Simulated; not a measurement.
# Cl6Hg2Mn, a composed functional: a self-consistent calculation at fixed positions

Program: an electronic-structure code (development build), plane waves with its own PAW datasets. The cell is a known structure type with other elements put in, at an estimated volume. It was generated, and needn't be a real material.

## Input

Lengths are in Å, energies in eV and positions fractional. Keys for the starting density, mixing and convergence are left out.

```yaml
crystal:
  lattice:
    - [0.0, 4.69510476, 4.69510476]
    - [4.69510476, 0.0, 4.69510476]
    - [4.69510476, 4.69510476, 0.0]
  atoms:
    - { symbol: Cl, position: [0.764, 0.236, 0.236] }
    - { symbol: Cl, position: [0.236, 0.764, 0.236] }
    - { symbol: Cl, position: [0.236, 0.764, 0.764] }
    - { symbol: Cl, position: [0.764, 0.236, 0.764] }
    - { symbol: Cl, position: [0.236, 0.236, 0.764] }
    - { symbol: Cl, position: [0.764, 0.764, 0.236] }
    - { symbol: Hg, position: [0.25, 0.25, 0.25] }
    - { symbol: Hg, position: [0.75, 0.75, 0.75] }
    - { symbol: Mn, position: [0.0, 0.0, 0.0] }
kpoints:
  mp_grid: { grid: [4, 4, 4], shift: [0.0, 0.0, 0.0] }
magnetization:
  spin_polarized: false
scf:
  occupations: { method: tetrahedron }
  lower_state_search: "off"
hamiltonian:
  pseudopotentials: { kind: paw }
  xc: { exchange: rpw86, correlation: none }
basis:
  ecutwfc: 420
```

## Result

- Free energy: -37878.6208 eV per cell, -4208.7356 eV per atom (its zero depends on the PAW datasets)
- Valence electrons: 97
- k-points at the start of the run: 8
- Spin: not polarised

Electrons near each atom are the smooth valence density's integral over a sphere (radii in Å: Cl 1.28, Hg 1.40, Mn 1.40). The spheres may overlap, only waves up to 11 Å⁻¹ are summed, and the values aren't ionic charges.

| Atom | Electrons |
|---|---|
| Cl 1 | 6.21 |
| Cl 2 | 6.21 |
| Cl 3 | 6.21 |
| Cl 4 | 6.21 |
| Cl 5 | 6.21 |
| Cl 6 | 6.21 |
| Hg 7 | 18.28 |
| Hg 8 | 18.28 |
| Mn 9 | 15.15 |

Long-wave Fourier components of the smooth valence density, as its integral over the cell times exp(-iG·r), in electrons:

| h k l | d, Å | Re | Im |
|---|---|---|---|
| 0 0 1 | 5.421 | 16.0 | 0.00 |
| 0 1 0 | 5.421 | 16.0 | 0.00 |
| 1 0 0 | 5.421 | 16.0 | 0.00 |
| 1 1 1 | 5.421 | 16.0 | 0.00 |
| 0 1 1 | 4.695 | -9.09 | 0.00 |
| 1 0 1 | 4.695 | -9.09 | 0.00 |
| 1 1 0 | 4.695 | -9.09 | 0.00 |
| 0 1 -1 | 3.320 | 30.0 | 0.00 |
| 1 0 -1 | 3.320 | 30.0 | 0.00 |
| 1 1 2 | 3.320 | 30.0 | 0.00 |
| 1 2 1 | 3.320 | 30.0 | 0.00 |
| 1 -1 0 | 3.320 | 30.0 | 0.00 |
| 2 1 1 | 3.320 | 30.0 | 0.00 |
| 0 1 2 | 2.831 | 9.40 | 0.00 |

This state isn't known to be the ground state.
